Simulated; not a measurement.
# Zn4Ca2Sb4, PBE: a self-consistent calculation at fixed positions

Program: an electronic-structure code (development build), plane waves with its own PAW datasets. The cell is disordered. It was generated, and needn't be a real material.

## Input

Lengths are in Å, energies in eV and positions fractional. Keys for the starting density, mixing and convergence are left out.

```yaml
crystal:
  lattice:
    - [6.299812, 0.118621, 1.216552]
    - [-0.250725, 7.74566, 0.965147]
    - [-0.319208, -0.078836, 5.493374]
  atoms:
    - { symbol: Zn, position: [0.078182, 0.738095, 0.006383] }
    - { symbol: Zn, position: [0.863374, 0.424866, 0.139174] }
    - { symbol: Zn, position: [0.665297, 0.653934, 0.451191] }
    - { symbol: Zn, position: [0.982846, 0.186418, 0.80665] }
    - { symbol: Ca, position: [0.887546, 0.01359, 0.348785] }
    - { symbol: Ca, position: [0.132195, 0.545147, 0.528618] }
    - { symbol: Sb, position: [0.543746, 0.296069, 0.541062] }
    - { symbol: Sb, position: [0.475523, 0.55448, 0.969632] }
    - { symbol: Sb, position: [0.349886, 0.918623, 0.537036] }
    - { symbol: Sb, position: [0.486625, 0.15164, 0.071623] }
kpoints:
  mp_grid: { grid: [3, 3, 4], shift: [0.0, 0.5, 0.0] }
magnetization:
  spin_polarized: false
scf:
  occupations: { method: fermi_dirac }
  lower_state_search: "off"
hamiltonian:
  pseudopotentials: { kind: paw }
  xc: pbe
basis:
  ecutwfc: 420
```

## Result

- Free energy: -42848.0019 eV per cell, -4284.8002 eV per atom (its zero depends on the PAW datasets)
- Energy extrapolated to zero smearing: -42847.9108 eV per cell
- Valence electrons: 128
- k-points at the start of the run: 19
- Spin: not polarised

Electrons near each atom are the smooth valence density's integral over a sphere (radii in Å: Zn 1.40, Ca 1.40, Sb 1.40). The spheres may overlap, only waves up to 11 Å⁻¹ are summed, and the values aren't ionic charges.

| Atom | Electrons |
|---|---|
| Zn 1 | 11.02 |
| Zn 2 | 11.11 |
| Zn 3 | 11.11 |
| Zn 4 | 10.99 |
| Ca 5 | 8.42 |
| Ca 6 | 8.43 |
| Sb 7 | 13.07 |
| Sb 8 | 12.99 |
| Sb 9 | 13.04 |
| Sb 10 | 13.04 |

Long-wave Fourier components of the smooth valence density, as its integral over the cell times exp(-iG·r), in electrons:

| h k l | d, Å | Re | Im |
|---|---|---|---|
| 0 1 0 | 7.761 | -9.47 | -6.17 |
| 1 0 0 | 6.361 | -12.0 | 2.80 |
| 0 0 1 | 5.421 | -2.18 | -3.91 |
| 1 -1 0 | 4.931 | -9.27 | -15.6 |
| 1 1 0 | 4.909 | 14.2 | -2.60 |
| 0 1 1 | 4.695 | -4.50 | -3.66 |
| 1 0 1 | 4.424 | 22.4 | -1.44 |
| 0 1 -1 | 4.230 | -11.9 | -6.78 |
| 1 1 1 | 3.996 | 12.1 | 15.4 |
| 1 0 -1 | 3.881 | -3.48 | -2.15 |
| 0 2 0 | 3.881 | -0.29 | -16.0 |
| 1 -1 1 | 3.707 | -12.1 | 2.46 |
| 1 -1 -1 | 3.591 | 6.96 | -5.04 |
| 1 1 -1 | 3.363 | 2.59 | -1.28 |

This state isn't known to be the ground state.
